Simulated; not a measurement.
# Ba2Ti2O6, r2SCAN: a self-consistent calculation at fixed positions

Program: an electronic-structure code (development build), plane waves with its own PAW datasets. The cell matches entry 9014230 of the Crystallography Open Database, at 0.986 times its volume per atom.

## Input

Lengths are in Å, energies in eV and positions fractional. Keys for the starting density, mixing and convergence are left out.

```yaml
crystal:
  lattice:
    - [3.99589532, 3.984748, 0.0]
    - [3.9736405, -3.984748, 0.0]
    - [0.01112741, 0.01109755, 3.98473805]
  atoms:
    - { symbol: Ba, position: [0.0, 0.0, 0.0] }
    - { symbol: Ba, position: [0.5, 0.5, 0.0] }
    - { symbol: Ti, position: [0.488, 0.0, 0.488] }
    - { symbol: Ti, position: [0.988, 0.5, 0.488] }
    - { symbol: O, position: [0.0116, 0.5, 0.0195] }
    - { symbol: O, position: [0.5116, 0.0, 0.0195] }
    - { symbol: O, position: [0.26555, 0.75395, 0.5116] }
    - { symbol: O, position: [0.76555, 0.25395, 0.5116] }
    - { symbol: O, position: [0.26555, 0.24605, 0.5116] }
    - { symbol: O, position: [0.76555, 0.74605, 0.5116] }
kpoints:
  mp_grid: { grid: [3, 3, 5], shift: [0.0, 0.0, 0.5] }
magnetization:
  spin_polarized: true
scf:
  occupations: { method: fermi_dirac }
hamiltonian:
  pseudopotentials: { kind: paw }
  xc: r2scan
basis:
  ecutwfc: 500
```

## Result

- Free energy: -20367.6278 eV per cell, -2036.7628 eV per atom (its zero depends on the PAW datasets)
- Energy extrapolated to zero smearing: -20367.6278 eV per cell
- Valence electrons: 80
- k-points at the start of the run: 16
- Spin: collinear, with every site's spin moment under 0.01 μB

Electrons near each atom are the smooth valence density's integral over a sphere (radii in Å: Ba 1.40, Ti 1.40, O 0.95). The spheres may overlap, only waves up to 11 Å⁻¹ are summed, and the values aren't ionic charges.

| Atom | Electrons |
|---|---|
| Ba 1 | 7.44 |
| Ba 2 | 7.44 |
| Ti 3 | 11.95 |
| Ti 4 | 11.95 |
| O 5 | 5.76 |
| O 6 | 5.76 |
| O 7 | 5.76 |
| O 8 | 5.76 |
| O 9 | 5.76 |
| O 10 | 5.76 |

Long-wave Fourier components of the smooth valence density, as its integral over the cell times exp(-iG·r), in electrons:

| h k l | d, Å | Re | Im |
|---|---|---|---|
| 0 0 1 | 3.985 | -17.0 | -1.09 |
| 1 1 0 | 3.985 | -17.0 | -1.09 |
| 1 -1 0 | 3.985 | -17.0 | -1.09 |
| 1 1 1 | 2.822 | 11.0 | 4.27 |
| 1 -1 1 | 2.822 | 11.0 | 4.27 |
| 2 0 0 | 2.822 | 11.0 | 4.27 |
| 1 1 -1 | 2.814 | 10.9 | 0.00 |
| 1 -1 -1 | 2.814 | 10.9 | 0.00 |
| 0 2 0 | 2.814 | 10.9 | 0.00 |
| 2 0 1 | 2.307 | 13.7 | -8.47 |
| 0 2 1 | 2.299 | 14.0 | -2.84 |
| 0 2 -1 | 2.299 | 14.0 | 2.84 |
| 2 0 -1 | 2.299 | 14.0 | -2.84 |
| 0 0 2 | 1.992 | 29.1 | -1.88 |

This state isn't known to be the ground state.
